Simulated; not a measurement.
# Ga2Ge2H2Ca2, PBEsol: a self-consistent calculation at fixed positions

Program: an electronic-structure code (development build), plane waves with its own PAW datasets. The cell is a crystal's, with a point defect. It was generated, and needn't be a real material.

## Input

Lengths are in Å, energies in eV and positions fractional. Keys for the starting density, mixing and convergence are left out.

```yaml
crystal:
  lattice:
    - [6.385749, 3.465884, -7.9e-05]
    - [-2.16478, 3.52858, -0.011068]
    - [0.006353, -0.011109, 4.795384]
  atoms:
    - { symbol: Ga, position: [0.332288, 0.015579, 0.581987] }
    - { symbol: Ga, position: [0.837447, 0.493195, 0.559965] }
    - { symbol: Ge, position: [0.32967, 0.00679, 0.925902] }
    - { symbol: H, position: [0.831324, 0.482241, 0.941909] }
    - { symbol: H, position: [0.175909, 0.496085, 0.425458] }
    - { symbol: Ge, position: [0.67007, 0.006827, 0.430422] }
    - { symbol: Ca, position: [0.996928, 0.000209, 0.996191] }
    - { symbol: Ca, position: [0.49376, 0.493241, 0.983734] }
kpoints:
  mp_grid: { grid: [3, 4, 4], shift: [0.0, 0.5, 0.5] }
magnetization:
  spin_polarized: false
scf:
  occupations: { method: fermi_dirac }
  lower_state_search: "off"
hamiltonian:
  pseudopotentials: { kind: paw }
  xc: pbesol
basis:
  ecutwfc: 420
```

## Result

- Free energy: -19603.9405 eV per cell, -2450.4926 eV per atom (its zero depends on the PAW datasets)
- Energy extrapolated to zero smearing: -19603.8942 eV per cell
- Valence electrons: 76
- k-points at the start of the run: 24
- Spin: not polarised

Electrons near each atom are the smooth valence density's integral over a sphere (radii in Å: Ga 1.40, Ge 1.40, H 0.66, Ca 1.40). The spheres may overlap, only waves up to 11 Å⁻¹ are summed, and the values aren't ionic charges.

| Atom | Electrons |
|---|---|
| Ga 1 | 13.81 |
| Ga 2 | 12.09 |
| Ge 3 | 15.07 |
| H 4 | 0.63 |
| H 5 | 0.49 |
| Ge 6 | 13.00 |
| Ca 7 | 8.59 |
| Ca 8 | 8.82 |

Long-wave Fourier components of the smooth valence density, as the integral over the cell of the density times exp(-iG·r), in electrons:

| h k l | d, Å | Re | Im |
|---|---|---|---|
| 1 0 0 | 7.255 | -11.3 | -0.48 |
| 0 0 1 | 4.795 | -4.69 | 10.8 |
| 0 1 0 | 4.134 | 21.0 | -2.87 |
| 1 0 -1 | 4.001 | -9.87 | -15.6 |
| 1 0 1 | 4.000 | 8.70 | -18.2 |
| 1 -1 0 | 3.677 | -7.84 | -17.8 |
| 2 0 0 | 3.628 | -9.27 | 18.3 |
| 1 1 0 | 3.513 | -8.69 | -15.6 |
| 0 1 -1 | 3.139 | -0.05 | -0.26 |
| 0 1 1 | 3.123 | 1.26 | 1.94 |
| 1 -1 1 | 2.924 | 33.9 | -4.81 |
| 1 -1 -1 | 2.911 | 4.68 | 0.72 |
| 2 0 -1 | 2.893 | 32.8 | 5.31 |
| 2 0 1 | 2.893 | 4.26 | -1.07 |

This state isn't known to be the ground state.
